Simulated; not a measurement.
# Au4Rb2Cl4Be2, a composed functional: a self-consistent calculation at fixed positions

Program: an electronic-structure code (development build), plane waves with its own PAW datasets. The cell is a stack of two films. It was generated, and needn't be a real material.

## Input

Lengths are in Å, energies in eV and positions fractional. Keys for the starting density, mixing and convergence are left out.

```yaml
crystal:
  lattice:
    - [5.97056, 0.042783, 0.050032]
    - [-1.986811, 4.476558, -0.022357]
    - [0.086139, -0.012504, 10.250207]
  atoms:
    - { symbol: Au, position: [0.705452, 0.919507, 0.214271] }
    - { symbol: Au, position: [0.019376, 0.1162, 0.417211] }
    - { symbol: Au, position: [0.226751, 0.7552, 0.30003] }
    - { symbol: Au, position: [0.884342, 0.545271, 0.094591] }
    - { symbol: Rb, position: [0.313953, 0.277892, 0.096915] }
    - { symbol: Rb, position: [0.643049, 0.414146, 0.430135] }
    - { symbol: Cl, position: [0.357766, 0.431571, 0.827134] }
    - { symbol: Cl, position: [0.829866, 0.147896, 0.732504] }
    - { symbol: Cl, position: [0.025225, 0.750204, 0.902511] }
    - { symbol: Cl, position: [0.167373, 0.844597, 0.632497] }
    - { symbol: Be, position: [0.098726, 0.566165, 0.78058] }
    - { symbol: Be, position: [0.10754, 0.009281, 0.744933] }
kpoints:
  mp_grid: { grid: [4, 4, 2], shift: [0.5, 0.0, 0.0] }
magnetization:
  spin_polarized: false
scf:
  occupations: { method: gaussian, width: 0.0122 }
  lower_state_search: "off"
hamiltonian:
  pseudopotentials: { kind: paw }
  xc: { exchange: { slater: 0.48, rpw86: 0.52 }, correlation: lda }
basis:
  ecutwfc: 420
```

## Result

- Free energy: -63444.5584 eV per cell, -5287.0465 eV per atom (its zero depends on the PAW datasets)
- Energy extrapolated to zero smearing: -63444.5581 eV per cell
- Valence electrons: 126
- k-points at the start of the run: 16
- Spin: not polarised

Electrons near each atom are the smooth valence density's integral over a sphere (radii in Å: Au 1.40, Rb 1.40, Cl 1.28, Be 1.31). The spheres may overlap, only waves up to 11 Å⁻¹ are summed, and the values aren't ionic charges.

| Atom | Electrons |
|---|---|
| Au 1 | 17.83 |
| Au 2 | 17.86 |
| Au 3 | 17.82 |
| Au 4 | 17.99 |
| Rb 5 | 7.55 |
| Rb 6 | 7.51 |
| Cl 7 | 6.35 |
| Cl 8 | 6.32 |
| Cl 9 | 6.74 |
| Cl 10 | 6.61 |
| Be 11 | 3.52 |
| Be 12 | 3.89 |

Long-wave Fourier components of the smooth valence density, as its integral over the cell times exp(-iG·r), in electrons:

| h k l | d, Å | Re | Im |
|---|---|---|---|
| 0 0 1 | 10.249 | 0.57 | -38.1 |
| 1 0 0 | 5.474 | 29.0 | 0.64 |
| 0 0 2 | 5.125 | -16.4 | 3.82 |
| 1 0 1 | 4.858 | 4.71 | 6.33 |
| 1 0 -1 | 4.800 | -11.0 | 11.6 |
| 0 1 0 | 4.491 | 5.69 | 10.9 |
| 1 -1 0 | 4.450 | -1.17 | -2.36 |
| 0 1 -1 | 4.117 | -32.4 | 14.4 |
| 0 1 1 | 4.109 | -5.80 | 1.08 |
| 1 -1 1 | 4.103 | 0.58 | -4.78 |
| 1 -1 -1 | 4.061 | -10.4 | -14.8 |
| 1 0 2 | 3.768 | 26.0 | 5.93 |
| 1 0 -2 | 3.715 | -7.55 | -1.92 |
| 0 0 3 | 3.416 | -3.93 | -16.8 |

This state isn't known to be the ground state.
